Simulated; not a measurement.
# Ge2Yb2S2, PBE: a self-consistent calculation at fixed positions

Program: an electronic-structure code (development build), plane waves with its own PAW datasets. The cell is a known structure type with other elements put in, then strained and with its atoms displaced. It was generated, and needn't be a real material.

## Input

Lengths are in Å, energies in eV and positions fractional. Keys for the starting density, mixing and convergence are left out.

```yaml
crystal:
  lattice:
    - [-0.000594, 3.78686, -0.038541]
    - [3.833111, -0.000594, 0.015084]
    - [1.883459, 1.976938, -8.230232]
  atoms:
    - { symbol: Ge, position: [0.493209, 0.015524, 0.999868] }
    - { symbol: Ge, position: [0.011717, 0.495382, 0.991884] }
    - { symbol: Yb, position: [0.141813, 0.13643, 0.716959] }
    - { symbol: Yb, position: [0.873503, 0.854965, 0.2752] }
    - { symbol: S, position: [0.312632, 0.30173, 0.376478] }
    - { symbol: S, position: [0.680546, 0.689021, 0.62539] }
kpoints:
  mp_grid: { grid: [5, 5, 3], shift: [0.0, 0.0, 0.5] }
magnetization:
  spin_polarized: false
scf:
  occupations: { method: fermi_dirac }
  lower_state_search: "off"
hamiltonian:
  pseudopotentials: { kind: paw }
  xc: pbe
basis:
  ecutwfc: 420
```

## Result

- Free energy: -37990.0570 eV per cell, -6331.6762 eV per atom (its zero depends on the PAW datasets)
- Energy extrapolated to zero smearing: -37989.9023 eV per cell
- Valence electrons: 88
- k-points at the start of the run: 38
- Spin: not polarised

Electrons near each atom are the smooth valence density's integral over a sphere (radii in Å: Ge 1.40, Yb 1.40, S 1.32). The spheres may overlap, only waves up to 11 Å⁻¹ are summed, and the values aren't ionic charges.

| Atom | Electrons |
|---|---|
| Ge 1 | 12.99 |
| Ge 2 | 12.97 |
| Yb 3 | 22.08 |
| Yb 4 | 22.06 |
| S 5 | 5.36 |
| S 6 | 5.35 |

Long-wave Fourier components of the smooth valence density, as its integral over the cell times exp(-iG·r), in electrons:

| h k l | d, Å | Re | Im |
|---|---|---|---|
| 0 0 1 | 8.217 | 10.4 | 0.53 |
| 0 0 2 | 4.109 | -13.2 | -0.60 |
| 0 1 0 | 3.739 | 20.7 | -0.82 |
| 0 1 1 | 3.726 | 20.6 | -0.75 |
| 1 0 1 | 3.706 | 19.8 | -1.27 |
| 1 0 0 | 3.673 | 21.3 | -2.50 |
| 0 1 -1 | 3.152 | -24.3 | -0.64 |
| 1 0 2 | 3.145 | -24.6 | -0.12 |
| 0 1 2 | 3.129 | -23.7 | -4.38 |
| 1 0 -1 | 3.085 | -23.2 | 0.57 |
| 0 0 3 | 2.739 | 37.3 | 2.54 |
| 1 -1 0 | 2.694 | 16.8 | -2.67 |
| 1 1 1 | 2.693 | 16.8 | 0.72 |
| 1 -1 1 | 2.575 | -26.9 | -0.42 |

This state isn't known to be the ground state.
